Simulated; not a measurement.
# Au, r2SCAN: a self-consistent calculation at fixed positions

Program: an electronic-structure code (development build), plane waves with its own PAW datasets. The cell matches entry 9013039 of the Crystallography Open Database, at 1.016 times its volume per atom.

## Input

Lengths are in Å, energies in eV and positions fractional. Keys for the starting density, mixing and convergence are left out.

```yaml
crystal:
  lattice:
    - [0.0, 2.06567712, 2.06567712]
    - [2.06567712, 0.0, 2.06567712]
    - [2.06567712, 2.06567712, 0.0]
  atoms:
    - { symbol: Au, position: [0.0, 0.0, 0.0] }
kpoints:
  mp_grid: { grid: [7, 7, 7], shift: [0.0, 0.0, 0.0] }
magnetization:
  spin_polarized: false
scf:
  occupations: { method: methfessel_paxton, width: 0.0857 }
  lower_state_search: "off"
hamiltonian:
  pseudopotentials: { kind: paw }
  xc: r2scan
basis:
  ecutwfc: 500
```

## Result

- Free energy: -13163.5639 eV per cell, -13163.5639 eV per atom (its zero depends on the PAW datasets)
- Energy extrapolated to zero smearing: -13163.5638 eV per cell
- Valence electrons: 19
- k-points at the start of the run: 20
- Spin: not polarised

Electrons near each atom are the smooth valence density's integral over a sphere (radii in Å: Au 1.40). The spheres may overlap, only waves up to 11 Å⁻¹ are summed, and the values aren't ionic charges.

| Atom | Electrons |
|---|---|
| Au 1 | 17.85 |

Long-wave Fourier components of the smooth valence density, as its integral over the cell times exp(-iG·r), in electrons:

| h k l | d, Å | Re | Im |
|---|---|---|---|
| 0 0 1 | 2.385 | 9.18 | 0.00 |
| 0 1 0 | 2.385 | 9.18 | 0.00 |
| 1 0 0 | 2.385 | 9.18 | 0.00 |
| 1 1 1 | 2.385 | 9.18 | 0.00 |
| 0 1 1 | 2.066 | 7.48 | 0.00 |
| 1 0 1 | 2.066 | 7.48 | 0.00 |
| 1 1 0 | 2.066 | 7.48 | 0.00 |
| 0 1 -1 | 1.461 | 3.51 | 0.00 |
| 1 0 -1 | 1.461 | 3.51 | 0.00 |
| 1 1 2 | 1.461 | 3.51 | 0.00 |
| 1 2 1 | 1.461 | 3.51 | 0.00 |
| 1 -1 0 | 1.461 | 3.51 | 0.00 |
| 2 1 1 | 1.461 | 3.51 | 0.00 |
| 0 1 2 | 1.246 | 2.00 | 0.00 |

This state isn't known to be the ground state.
